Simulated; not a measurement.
# VF3K, a composed functional: a self-consistent calculation at fixed positions

Program: an electronic-structure code (development build), plane waves with its own PAW datasets. The cell is strained, with displaced atoms. It was generated, and needn't be a real material.

## Input

Lengths are in Å, energies in eV and positions fractional. Keys for the starting density, mixing and convergence are left out.

```yaml
crystal:
  lattice:
    - [4.109026, 0.012498, 0.003099]
    - [0.012498, 4.108648, -0.011314]
    - [0.003099, -0.011314, 4.107198]
  atoms:
    - { symbol: V, position: [0.529344, 0.553958, 0.492158], spin: 2.0 }
    - { symbol: F, position: [0.539999, 0.446026, 0.978386] }
    - { symbol: F, position: [0.981121, 0.50032, 0.465788] }
    - { symbol: F, position: [0.516878, 0.056232, 0.48342] }
    - { symbol: K, position: [0.980971, 0.029214, 0.001361] }
kpoints:
  mp_grid: { grid: [3, 3, 3], shift: [0, 0, 0] }
magnetization:
  spin_polarized: true
scf:
  occupations: { method: gaussian, width: 0.0511 }
hamiltonian:
  pseudopotentials: { kind: paw }
  xc: { preset: r2scan0, exx: 0.083 }
basis:
  ecutwfc: 500
```

## Result

The hybrid ran on the mesh above. Its free energy and density were then corrected to a 5×5×5 mesh, by adding the change that an r2SCAN run showed between the two meshes.

- Free energy: -6894.2714 eV per cell, -1378.8543 eV per atom (its zero depends on the PAW datasets)
- Valence electrons: 43
- k-points at the start of the run: 14
- Spin: collinear
- Total spin moment of the cell: about 3.0 μB

Electrons near each atom are the smooth valence density's integral over a sphere (radii in Å: V 1.40, F 0.96, K 1.40). The spheres may overlap, only waves up to 11 Å⁻¹ are summed, and the values aren't ionic charges. The spin moments are the program's own, from other spheres that don't overlap.

| Atom | Electrons | Spin moment, μB |
|---|---|---|
| V 1 | 12.47 | 2.07 |
| F 2 | 6.78 | 0.02 |
| F 3 | 6.80 | 0.04 |
| F 4 | 6.78 | 0.03 |
| K 5 | 7.85 | 0.00 |

Long-wave Fourier components of the smooth valence density, as its integral over the cell times exp(-iG·r), in electrons:

| h k l | d, Å | Re | Im |
|---|---|---|---|
| 1 0 0 | 4.109 | -9.54 | 5.55 |
| 0 1 0 | 4.109 | -9.41 | -2.11 |
| 0 0 1 | 4.107 | -9.72 | -1.68 |
| 1 1 0 | 2.914 | 7.13 | -2.18 |
| 0 1 -1 | 2.913 | 7.53 | -3.85 |
| 1 0 1 | 2.907 | 7.90 | -1.75 |
| 1 0 -1 | 2.903 | 7.71 | 0.17 |
| 0 1 1 | 2.897 | 7.85 | -3.30 |
| 1 -1 0 | 2.897 | 6.62 | -2.30 |
| 1 1 -1 | 2.380 | 11.5 | 0.39 |
| 1 1 1 | 2.373 | 11.2 | 3.91 |
| 1 -1 1 | 2.373 | 10.0 | 0.81 |
| 1 -1 -1 | 2.362 | 9.62 | -2.49 |
| 2 0 0 | 2.054 | 20.3 | -3.30 |

This state isn't known to be the ground state. A hybrid can settle in a wrong state on a partly filled d or f shell, so these values are doubtful.
